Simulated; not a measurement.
# RuF3, PBE +U with spin-orbit coupling: a self-consistent calculation at fixed positions

Program: an electronic-structure code (development build), plane waves with its own PAW datasets. The cell is a known structure type with other elements put in, at an estimated volume. It was generated, and needn't be a real material.

## Input

Lengths are in Å, energies in eV and positions fractional. Keys for the starting density, mixing and convergence are left out.

```yaml
crystal:
  lattice:
    - [4.04437388, 0.0, 0.0]
    - [0.0, 4.04437388, 0.0]
    - [0.0, 0.0, 4.04437388]
  atoms:
    - { symbol: Ru, position: [0.0, 0.0, 0.0] }
    - { symbol: F, position: [0.5, 0.0, 0.0] }
    - { symbol: F, position: [0.0, 0.5, 0.0] }
    - { symbol: F, position: [0.0, 0.0, 0.5] }
kpoints:
  mp_grid: { grid: [5, 5, 5], shift: [0.5, 0.5, 0.5] }
magnetization:
  noncollinear: true
  spin_orbit: true
scf:
  occupations: { method: fermi_dirac }
hamiltonian:
  pseudopotentials: { kind: paw_fr }
  xc: pbe
  hubbard:
    projectors: all-electron-ortho-atomic
    sites: [{ species: Ru, l: d, u_eff: 2.92 }]
basis:
  ecutwfc: 420
```

## Result

- Free energy: -8300.9152 eV per cell, -2075.2288 eV per atom (its zero depends on the PAW datasets)
- Energy extrapolated to zero smearing: -8300.8782 eV per cell
- Valence electrons: 37
- k-points at the start of the run: 10
- Spin: spinor wavefunctions, with every site's spin moment under 0.01 μB

Electrons near each atom are the smooth valence density's integral over a sphere (radii in Å: Ru 1.40, F 0.96). The spheres may overlap, only waves up to 11 Å⁻¹ are summed, and the values aren't ionic charges.

| Atom | Electrons |
|---|---|
| Ru 1 | 15.09 |
| F 2 | 6.71 |
| F 3 | 6.71 |
| F 4 | 6.71 |

Eigenvalues of the Hubbard occupation matrices (spin and orbital together):

- Ru 1 4d: 0.24 0.24 0.24 0.24 0.68 0.68 0.97 0.97 0.97 0.97

Long-wave Fourier components of the smooth valence density, as its integral over the cell times exp(-iG·r), in electrons:

| h k l | d, Å | Re | Im |
|---|---|---|---|
| 0 0 1 | 4.044 | 17.7 | 0.00 |
| 0 1 0 | 4.044 | 17.7 | 0.00 |
| 1 0 0 | 4.044 | 17.7 | 0.00 |
| 0 1 1 | 2.860 | 3.74 | 0.00 |
| 0 1 -1 | 2.860 | 3.74 | 0.00 |
| 1 0 1 | 2.860 | 3.74 | 0.00 |
| 1 0 -1 | 2.860 | 3.74 | 0.00 |
| 1 1 0 | 2.860 | 3.74 | 0.00 |
| 1 -1 0 | 2.860 | 3.74 | 0.00 |
| 1 1 1 | 2.335 | -6.46 | 0.00 |
| 1 1 -1 | 2.335 | -6.46 | 0.00 |
| 1 -1 1 | 2.335 | -6.46 | 0.00 |
| 1 -1 -1 | 2.335 | -6.46 | 0.00 |
| 0 0 2 | 2.022 | 17.9 | 0.00 |

A later search on this cell and these settings reached a state 72 meV per atom lower, so the state above isn't the ground state.
